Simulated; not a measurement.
# Sr2F2Zn2P2, a composed functional: a self-consistent calculation at fixed positions

Program: an electronic-structure code (development build), plane waves with its own PAW datasets. The cell is strained, with displaced atoms. It was generated, and needn't be a real material.

## Input

Lengths are in Å, energies in eV and positions fractional. Keys for the starting density, mixing and convergence are left out.

```yaml
crystal:
  lattice:
    - [4.055758, -0.015718, -0.133512]
    - [-0.015718, 4.231756, 0.0559]
    - [-0.298429, 0.124948, 8.940462]
  atoms:
    - { symbol: Sr, position: [0.205319, 0.157212, 0.345981] }
    - { symbol: Sr, position: [0.800794, 0.724595, 0.661831] }
    - { symbol: F, position: [0.33493, 0.748638, 0.49927] }
    - { symbol: F, position: [0.762177, 0.28072, 0.500386] }
    - { symbol: Zn, position: [0.279255, 0.823105, 0.982528] }
    - { symbol: Zn, position: [0.781777, 0.202444, 0.979916] }
    - { symbol: P, position: [0.723736, 0.773632, 0.17621] }
    - { symbol: P, position: [0.252313, 0.256405, 0.837013] }
kpoints:
  mp_grid: { grid: [5, 4, 2], shift: [0.0, 0.5, 0.5] }
magnetization:
  spin_polarized: false
scf:
  occupations: { method: fermi_dirac }
  lower_state_search: "off"
hamiltonian:
  pseudopotentials: { kind: paw }
  xc: { exchange: r2scan, correlation: pbe }
basis:
  ecutwfc: 500
```

## Result

- Free energy: -16907.2908 eV per cell, -2113.4113 eV per atom (its zero depends on the PAW datasets)
- Energy extrapolated to zero smearing: -16907.2907 eV per cell
- Valence electrons: 68
- k-points at the start of the run: 20
- Spin: not polarised

Electrons near each atom are the smooth valence density's integral over a sphere (radii in Å: Sr 1.40, F 0.96, Zn 1.40, P 1.39). The spheres may overlap, only waves up to 11 Å⁻¹ are summed, and the values aren't ionic charges.

| Atom | Electrons |
|---|---|
| Sr 1 | 8.10 |
| Sr 2 | 8.03 |
| F 3 | 6.79 |
| F 4 | 6.77 |
| Zn 5 | 11.43 |
| Zn 6 | 11.37 |
| P 7 | 4.49 |
| P 8 | 4.72 |

Long-wave Fourier components of the smooth valence density, as its integral over the cell times exp(-iG·r), in electrons:

| h k l | d, Å | Re | Im |
|---|---|---|---|
| 0 0 1 | 8.923 | 3.59 | 2.64 |
| 0 0 2 | 4.462 | 23.3 | 5.15 |
| 0 1 0 | 4.231 | 8.84 | 0.42 |
| 1 0 0 | 4.049 | 0.59 | 0.71 |
| 0 1 1 | 3.863 | 3.12 | -4.31 |
| 0 1 -1 | 3.784 | 10.8 | 2.06 |
| 1 0 -1 | 3.782 | 5.38 | -1.50 |
| 1 0 1 | 3.599 | -3.85 | -0.15 |
| 0 1 2 | 3.112 | 15.9 | 3.09 |
| 1 0 -2 | 3.102 | -14.9 | -0.13 |
| 0 1 -2 | 3.030 | -7.05 | -5.49 |
| 0 0 3 | 2.974 | 10.1 | 5.55 |
| 1 -1 0 | 2.934 | -13.8 | 1.08 |
| 1 1 0 | 2.916 | 14.2 | -11.0 |

This state isn't known to be the ground state.
